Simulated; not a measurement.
# Fe2BaS2, PBEsol: a self-consistent calculation at fixed positions

Program: an electronic-structure code (development build), plane waves with its own PAW datasets. The cell is a known structure type with other elements put in, at an estimated volume. It was generated, and needn't be a real material.

## Input

Lengths are in Å, energies in eV and positions fractional. Keys for the starting density, mixing and convergence are left out.

```yaml
crystal:
  lattice:
    - [0.0, 3.910394, 0.0]
    - [3.910394, 0.0, 0.0]
    - [1.955197, 1.955197, -6.335042]
  atoms:
    - { symbol: Fe, position: [0.75, 0.25, 0.5] }
    - { symbol: Fe, position: [0.25, 0.75, 0.5] }
    - { symbol: Ba, position: [0.0, 0.0, 0.0] }
    - { symbol: S, position: [0.3456, 0.3456, 0.3088] }
    - { symbol: S, position: [0.6544, 0.6544, 0.6912] }
kpoints:
  mp_grid: { grid: [5, 5, 3], shift: [0.5, 0.5, 0.5] }
magnetization:
  spin_polarized: false
scf:
  occupations: { method: fermi_dirac }
  lower_state_search: "off"
hamiltonian:
  pseudopotentials: { kind: paw }
  xc: pbesol
basis:
  ecutwfc: 420
```

## Result

- Free energy: -16534.3262 eV per cell, -3306.8652 eV per atom (its zero depends on the PAW datasets)
- Energy extrapolated to zero smearing: -16534.2483 eV per cell
- Valence electrons: 54
- k-points at the start of the run: 24
- Spin: not polarised

Electrons near each atom are the smooth valence density's integral over a sphere (radii in Å: Fe 1.40, Ba 1.40, S 1.32). The spheres may overlap, only waves up to 11 Å⁻¹ are summed, and the values aren't ionic charges.

| Atom | Electrons |
|---|---|
| Fe 1 | 15.98 |
| Fe 2 | 15.98 |
| Ba 3 | 7.39 |
| S 4 | 5.54 |
| S 5 | 5.54 |

Long-wave Fourier components of the smooth valence density, as its integral over the cell times exp(-iG·r), in electrons:

| h k l | d, Å | Re | Im |
|---|---|---|---|
| 0 0 1 | 6.335 | -25.5 | 0.00 |
| 0 1 0 | 3.736 | 0.79 | 0.00 |
| 0 1 1 | 3.736 | 0.79 | 0.00 |
| 1 0 0 | 3.736 | 0.79 | 0.00 |
| 1 0 1 | 3.736 | 0.79 | 0.00 |
| 0 0 2 | 3.167 | 23.0 | 0.00 |
| 0 1 2 | 2.869 | 7.67 | 0.00 |
| 0 1 -1 | 2.869 | 7.67 | 0.00 |
| 1 0 2 | 2.869 | 7.67 | 0.00 |
| 1 0 -1 | 2.869 | 7.67 | 0.00 |
| 1 1 1 | 2.765 | -14.5 | 0.00 |
| 1 -1 0 | 2.765 | -14.5 | 0.00 |
| 1 1 0 | 2.534 | 21.6 | 0.00 |
| 1 1 2 | 2.534 | 21.6 | 0.00 |

This state isn't known to be the ground state.
